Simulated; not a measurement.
# Ge2Al2Nd, PBE: a self-consistent calculation at fixed positions

Program: an electronic-structure code (development build), plane waves with its own PAW datasets. The cell is strained, with displaced atoms. It was generated, and needn't be a real material.

## Input

Lengths are in Å, energies in eV and positions fractional. Keys for the starting density, mixing and convergence are left out.

```yaml
crystal:
  lattice:
    - [2.077809, 3.619564, -0.034566]
    - [-2.095788, 3.629945, -0.031945]
    - [-0.004196, -0.061455, 6.638665]
  atoms:
    - { symbol: Ge, position: [0.325263, 0.37867, 0.267103] }
    - { symbol: Ge, position: [0.708755, 0.625473, 0.716288] }
    - { symbol: Al, position: [0.378152, 0.318631, 0.635687] }
    - { symbol: Al, position: [0.666141, 0.658178, 0.358759] }
    - { symbol: Nd, position: [0.96115, 0.022354, 0.98095] }
kpoints:
  mp_grid: { grid: [5, 5, 3], shift: [0.5, 0.5, 0.5] }
magnetization:
  spin_polarized: false
scf:
  occupations: { method: fermi_dirac }
  lower_state_search: "off"
hamiltonian:
  pseudopotentials: { kind: paw }
  xc: pbe
basis:
  ecutwfc: 420
```

## Result

- Free energy: -16995.8304 eV per cell, -3399.1661 eV per atom (its zero depends on the PAW datasets)
- Energy extrapolated to zero smearing: -16995.5212 eV per cell
- Valence electrons: 48
- k-points at the start of the run: 38
- Spin: not polarised

Electrons near each atom are the smooth valence density's integral over a sphere (radii in Å: Ge 1.40, Al 1.40, Nd 1.40). The spheres may overlap, only waves up to 11 Å⁻¹ are summed, and the values aren't ionic charges.

| Atom | Electrons |
|---|---|
| Ge 1 | 13.36 |
| Ge 2 | 13.45 |
| Al 3 | 2.36 |
| Al 4 | 2.35 |
| Nd 5 | 11.60 |

Long-wave Fourier components of the smooth valence density, as its integral over the cell times exp(-iG·r), in electrons:

| h k l | d, Å | Re | Im |
|---|---|---|---|
| 0 0 1 | 6.638 | 4.75 | 1.14 |
| 0 1 0 | 3.625 | -8.30 | -1.02 |
| 1 1 0 | 3.624 | -1.19 | 1.93 |
| 1 0 0 | 3.609 | -1.00 | 2.95 |
| 0 0 2 | 3.319 | -12.5 | -0.27 |
| 1 1 -1 | 3.206 | -8.50 | 2.71 |
| 0 1 -1 | 3.192 | 22.5 | -2.92 |
| 1 0 -1 | 3.184 | 26.2 | -2.19 |
| 0 1 1 | 3.171 | -3.37 | -0.50 |
| 1 0 1 | 3.157 | -9.65 | 3.29 |
| 1 1 1 | 3.157 | 25.6 | 0.27 |
| 1 1 -2 | 2.470 | 15.8 | -3.21 |
| 0 1 -2 | 2.458 | 12.5 | -2.67 |
| 1 0 -2 | 2.456 | 5.79 | -0.23 |

This state isn't known to be the ground state.
